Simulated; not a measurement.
# In3Tm, PBE: a self-consistent calculation at fixed positions

Program: an electronic-structure code (development build), plane waves with its own PAW datasets. The cell matches entry 1539395 of the Crystallography Open Database, at 1.012 times its volume per atom.

## Input

Lengths are in Å, energies in eV and positions fractional. Keys for the starting density, mixing and convergence are left out.

```yaml
crystal:
  lattice:
    - [4.567575, 0.0, 0.0]
    - [0.0, 4.567575, 0.0]
    - [0.0, 0.0, 4.567575]
  atoms:
    - { symbol: In, position: [0.0, 0.5, 0.5] }
    - { symbol: In, position: [0.5, 0.0, 0.5] }
    - { symbol: In, position: [0.5, 0.5, 0.0] }
    - { symbol: Tm, position: [0.0, 0.0, 0.0] }
kpoints:
  mp_grid: { grid: [4, 4, 4], shift: [0.5, 0.5, 0.5] }
magnetization:
  spin_polarized: false
scf:
  occupations: { method: fermi_dirac }
  lower_state_search: "off"
hamiltonian:
  pseudopotentials: { kind: paw }
  xc: pbe
basis:
  ecutwfc: 420
```

## Result

- Free energy: -29706.4518 eV per cell, -7426.6130 eV per atom (its zero depends on the PAW datasets)
- Energy extrapolated to zero smearing: -29706.2740 eV per cell
- Valence electrons: 62
- k-points at the start of the run: 4
- Spin: not polarised

Electrons near each atom are the smooth valence density's integral over a sphere (radii in Å: In 1.40, Tm 1.40). The spheres may overlap, only waves up to 11 Å⁻¹ are summed, and the values aren't ionic charges.

| Atom | Electrons |
|---|---|
| In 1 | 11.50 |
| In 2 | 11.50 |
| In 3 | 11.50 |
| Tm 4 | 20.91 |

Long-wave Fourier components of the smooth valence density, as its integral over the cell times exp(-iG·r), in electrons:

| h k l | d, Å | Re | Im |
|---|---|---|---|
| 0 0 1 | 4.568 | 9.07 | 0.00 |
| 0 1 0 | 4.568 | 9.07 | 0.00 |
| 1 0 0 | 4.568 | 9.07 | 0.00 |
| 0 1 1 | 3.230 | 8.33 | 0.00 |
| 0 1 -1 | 3.230 | 8.33 | 0.00 |
| 1 0 1 | 3.230 | 8.33 | 0.00 |
| 1 0 -1 | 3.230 | 8.33 | 0.00 |
| 1 1 0 | 3.230 | 8.33 | 0.00 |
| 1 -1 0 | 3.230 | 8.33 | 0.00 |
| 1 1 1 | 2.637 | 34.5 | 0.00 |
| 1 1 -1 | 2.637 | 34.5 | 0.00 |
| 1 -1 1 | 2.637 | 34.5 | 0.00 |
| 1 -1 -1 | 2.637 | 34.5 | 0.00 |
| 0 0 2 | 2.284 | 30.0 | 0.00 |

This state isn't known to be the ground state.
